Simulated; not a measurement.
# Te6Ta3, a composed functional: a self-consistent calculation at fixed positions

Program: an electronic-structure code (development build), plane waves with its own PAW datasets. The cell is strained, with displaced atoms. It was generated, and needn't be a real material.

## Input

Lengths are in Å, energies in eV and positions fractional. Keys for the starting density, mixing and convergence are left out.

```yaml
crystal:
  lattice:
    - [-0.027333, 3.643333, -0.131422]
    - [3.127776, -2.08689, 6.765386]
    - [6.617383, 0.192941, -6.736903]
  atoms:
    - { symbol: Te, position: [0.992029, 0.011875, 0.718951] }
    - { symbol: Te, position: [0.972726, 0.992093, 0.304097] }
    - { symbol: Ta, position: [0.651457, 0.287429, 0.302713] }
    - { symbol: Ta, position: [0.376243, 0.755773, 0.702043] }
    - { symbol: Te, position: [0.300519, 0.62357, 0.392591] }
    - { symbol: Te, position: [0.700933, 0.416963, 0.637109] }
    - { symbol: Ta, position: [0.95466, 0.026821, 0.006084] }
    - { symbol: Te, position: [0.605696, 0.293218, 0.0024] }
    - { symbol: Te, position: [0.422991, 0.722326, 0.997727] }
kpoints:
  mp_grid: { grid: [5, 3, 2], shift: [0.0, 0.5, 0.0] }
magnetization:
  spin_polarized: false
scf:
  occupations: { method: fermi_dirac, width: 0.0195 }
  lower_state_search: "off"
hamiltonian:
  pseudopotentials: { kind: paw }
  xc: { exchange: r2scan, correlation: pbe }
basis:
  ecutwfc: 500
```

## Result

- Free energy: -71794.3826 eV per cell, -7977.1536 eV per atom (its zero depends on the PAW datasets)
- Energy extrapolated to zero smearing: -71794.3801 eV per cell
- Valence electrons: 135
- k-points at the start of the run: 16
- Spin: not polarised

Electrons near each atom are the smooth valence density's integral over a sphere (radii in Å: Te 1.40, Ta 1.40). The spheres may overlap, only waves up to 11 Å⁻¹ are summed, and the values aren't ionic charges.

| Atom | Electrons |
|---|---|
| Te 1 | 14.45 |
| Te 2 | 14.17 |
| Ta 3 | 10.93 |
| Ta 4 | 11.22 |
| Te 5 | 14.19 |
| Te 6 | 14.10 |
| Ta 7 | 11.33 |
| Te 8 | 14.30 |
| Te 9 | 14.23 |

Long-wave Fourier components of the smooth valence density, as the integral over the cell of the density times exp(-iG·r), in electrons:

| h k l | d, Å | Re | Im |
|---|---|---|---|
| 0 0 1 | 8.839 | 5.05 | 2.20 |
| 0 1 0 | 6.907 | 8.43 | 1.23 |
| 0 1 -1 | 6.698 | 21.9 | -4.45 |
| 0 1 1 | 4.702 | 5.45 | -4.11 |
| 0 1 -2 | 4.508 | -10.8 | -1.55 |
| 0 0 2 | 4.420 | -1.21 | 2.55 |
| 0 2 -1 | 3.683 | -8.28 | -2.96 |
| 1 -1 0 | 3.570 | 3.07 | 5.13 |
| 1 0 0 | 3.464 | -5.73 | 6.98 |
| 0 2 0 | 3.453 | 0.39 | 1.31 |
| 1 -1 1 | 3.441 | 5.49 | 3.45 |
| 0 2 -2 | 3.349 | -34.5 | -3.89 |
| 1 0 -1 | 3.307 | -6.28 | 4.92 |
| 0 1 2 | 3.243 | -18.4 | 3.59 |

This state isn't known to be the ground state.
